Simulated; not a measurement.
# EuCsCl3, r2SCAN: a self-consistent calculation at fixed positions

Program: an electronic-structure code (development build), plane waves with its own PAW datasets. The cell is a crystal's, with a point defect. It was generated, and needn't be a real material.

## Input

Lengths are in Å, energies in eV and positions fractional. Keys for the starting density, mixing and convergence are left out.

```yaml
crystal:
  lattice:
    - [5.502485, -0.111551, -0.041003]
    - [-0.111551, 5.676658, -0.071204]
    - [-0.041231, -0.071599, 5.545784]
  atoms:
    - { symbol: Eu, position: [0.98622, 0.018483, 0.979857] }
    - { symbol: Cs, position: [0.483312, 0.525558, 0.519524] }
    - { symbol: Cl, position: [0.44554, 0.493713, 0.995672] }
    - { symbol: Cl, position: [0.959828, 0.47805, 0.472544] }
    - { symbol: Cl, position: [0.5376, 0.033851, 0.543659] }
kpoints:
  mp_grid: { grid: [4, 3, 3], shift: [0.5, 0.5, 0.0] }
magnetization:
  spin_polarized: false
scf:
  occupations: { method: gaussian, width: 0.0179 }
  lower_state_search: standard
hamiltonian:
  pseudopotentials: { kind: paw }
  xc: r2scan
basis:
  ecutwfc: 500
```

## Result

- Free energy: -17714.8757 eV per cell, -3542.9751 eV per atom (its zero depends on the PAW datasets)
- Energy extrapolated to zero smearing: -17714.8708 eV per cell
- Valence electrons: 47
- k-points at the start of the run: 18
- Spin: not polarised

Electrons near each atom are the smooth valence density's integral over a sphere (radii in Å: Eu 1.40, Cs 1.40, Cl 1.28). The spheres may overlap, only waves up to 11 Å⁻¹ are summed, and the values aren't ionic charges.

| Atom | Electrons |
|---|---|
| Eu 1 | 14.59 |
| Cs 2 | 6.97 |
| Cl 3 | 6.28 |
| Cl 4 | 6.29 |
| Cl 5 | 6.25 |

Long-wave Fourier components of the smooth valence density, as its integral over the cell times exp(-iG·r), in electrons:

| h k l | d, Å | Re | Im |
|---|---|---|---|
| 0 1 0 | 5.672 | 1.03 | -2.88 |
| 0 0 1 | 5.544 | 1.43 | 3.25 |
| 1 0 0 | 5.499 | 1.52 | 1.35 |
| 1 -1 0 | 4.030 | 11.1 | 4.80 |
| 0 1 -1 | 4.017 | 11.4 | -3.67 |
| 1 0 -1 | 3.935 | 11.7 | -1.11 |
| 0 1 1 | 3.914 | 11.7 | 2.24 |
| 1 0 1 | 3.874 | 11.3 | -3.68 |
| 1 1 0 | 3.871 | 11.9 | 1.45 |
| 1 -1 1 | 3.270 | 17.8 | 4.06 |
| 1 -1 -1 | 3.249 | 18.7 | 1.25 |
| 1 1 -1 | 3.217 | 18.1 | -0.28 |
| 1 1 1 | 3.132 | 16.3 | 2.59 |
| 0 2 0 | 2.836 | 21.0 | -3.21 |

This state isn't known to be the ground state.
